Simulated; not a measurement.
# Pb3Ce, r2SCAN: a self-consistent calculation at fixed positions

Program: an electronic-structure code (development build), plane waves with its own PAW datasets. The cell is a slab in vacuum. It was generated, and needn't be a real material.

## Input

Lengths are in Å, energies in eV and positions fractional. Keys for the starting density, mixing and convergence are left out.

```yaml
crystal:
  lattice:
    - [4.633126, 0.0, 0.0]
    - [0.259241, 4.926502, 0.0]
    - [0.0, 0.0, 19.37920212]
  atoms:
    - { symbol: Pb, position: [0.482208, 0.020028, 0.44378338], spin: 0.6 }
    - { symbol: Pb, position: [0.506463, 0.521739, 0.56138545], spin: 0.6 }
    - { symbol: Pb, position: [0.99214, 0.455306, 0.43861455], spin: 0.6 }
    - { symbol: Ce, position: [0.012897, 0.987588, 0.55540472], spin: 2.0 }
kpoints:
  mp_grid: { grid: [4, 4, 1], shift: [0.0, 0.0, 0.0] }
magnetization:
  spin_polarized: true
scf:
  occupations: { method: gaussian, width: 0.0392 }
  lower_state_search: "off"
hamiltonian:
  pseudopotentials: { kind: paw }
  xc: r2scan
efield:
  axis: 3
  dipole_correction: true
  amplitude: 0.136
basis:
  ecutwfc: 500
```

## Result

- Free energy: -42352.0678 eV per cell, -10588.0169 eV per atom (its zero depends on the PAW datasets)
- Valence electrons: 54
- Spin: collinear
- Total spin moment of the cell: about 1.4 μB

Electrons near each atom are the smooth valence density's integral over a sphere (radii in Å: Pb 1.40, Ce 1.40). The spheres may overlap, only waves up to 11 Å⁻¹ are summed, and the values aren't ionic charges. The spin moments are the program's own, from other spheres that don't overlap.

| Atom | Electrons | Spin moment, μB |
|---|---|---|
| Pb 1 | 12.08 | 0.00 |
| Pb 2 | 12.12 | 0.03 |
| Pb 3 | 12.04 | 0.01 |
| Ce 4 | 9.37 | 1.11 |

Long-wave Fourier components of the smooth valence density, as its integral over the cell times exp(-iG·r), in electrons:

| h k l | d, Å | Re | Im |
|---|---|---|---|
| 0 0 1 | 19.379 | -49.4 | -0.84 |
| 0 0 2 | 9.690 | 36.9 | 1.60 |
| 0 0 3 | 6.460 | -20.4 | -2.19 |
| 0 1 0 | 4.926 | -2.48 | -2.24 |
| 0 0 4 | 4.845 | 3.84 | 2.50 |
| 0 1 1 | 4.775 | -0.28 | 0.79 |
| 0 1 -1 | 4.775 | 4.34 | 3.32 |
| 1 0 0 | 4.627 | -2.93 | -0.82 |
| 1 0 1 | 4.500 | 2.53 | -1.04 |
| 1 0 -1 | 4.500 | 2.85 | 2.60 |
| 0 1 2 | 4.391 | 3.26 | 0.72 |
| 0 1 -2 | 4.391 | -4.97 | -3.84 |
| 1 0 2 | 4.175 | -1.77 | 2.45 |
| 1 0 -2 | 4.175 | -2.34 | -3.77 |

This state isn't known to be the ground state. An open f shell has many self-consistent states, and a run often ends in a higher one.
